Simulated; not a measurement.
# PCuEr, PBE: a self-consistent calculation at fixed positions

Program: an electronic-structure code (development build), plane waves with its own PAW datasets. The cell is a known structure type with other elements put in, then strained and with its atoms displaced. It was generated, and needn't be a real material.

## Input

Lengths are in Å, energies in eV and positions fractional. Keys for the starting density, mixing and convergence are left out.

```yaml
crystal:
  lattice:
    - [1.922219, 3.307635, 0.010919]
    - [-1.938205, 3.316865, -0.005023]
    - [0.025849, 0.00552, 6.20184]
  atoms:
    - { symbol: P, position: [0.340049, 0.330973, 0.22008] }
    - { symbol: Cu, position: [0.337903, 0.323651, 0.627979] }
    - { symbol: Er, position: [0.99468, 0.011617, 0.009038] }
kpoints:
  mp_grid: { grid: [5, 5, 3], shift: [0.0, 0.0, 0.0] }
magnetization:
  spin_polarized: false
scf:
  occupations: { method: fermi_dirac }
  lower_state_search: "off"
hamiltonian:
  pseudopotentials: { kind: paw }
  xc: pbe
basis:
  ecutwfc: 420
```

## Result

- Free energy: -19466.4224 eV per cell, -6488.8075 eV per atom (its zero depends on the PAW datasets)
- Energy extrapolated to zero smearing: -19466.1685 eV per cell
- Valence electrons: 46
- k-points at the start of the run: 38
- Spin: not polarised

Electrons near each atom are the smooth valence density's integral over a sphere (radii in Å: P 1.39, Cu 1.40, Er 1.40). The spheres may overlap, only waves up to 11 Å⁻¹ are summed, and the values aren't ionic charges.

| Atom | Electrons |
|---|---|
| P 1 | 4.56 |
| Cu 2 | 18.10 |
| Er 3 | 20.14 |

Long-wave Fourier components of the smooth valence density, as its integral over the cell times exp(-iG·r), in electrons:

| h k l | d, Å | Re | Im |
|---|---|---|---|
| 0 0 1 | 6.202 | 7.92 | 7.61 |
| 0 1 0 | 3.342 | 7.56 | -16.7 |
| 1 0 0 | 3.328 | 6.26 | -14.3 |
| 1 1 0 | 3.312 | 6.33 | 14.2 |
| 0 0 2 | 3.101 | 12.4 | -17.3 |
| 0 1 -1 | 2.950 | 10.8 | 12.2 |
| 1 0 1 | 2.943 | 26.9 | 3.23 |
| 0 1 1 | 2.934 | 26.4 | 2.85 |
| 1 1 1 | 2.924 | 11.9 | -14.1 |
| 1 0 -1 | 2.923 | 11.8 | 14.0 |
| 1 1 -1 | 2.919 | 26.8 | -3.14 |
| 0 1 -2 | 2.280 | 23.8 | -4.34 |
| 1 0 2 | 2.278 | 1.44 | 6.73 |
| 0 1 2 | 2.266 | 0.61 | 4.51 |

This state isn't known to be the ground state.
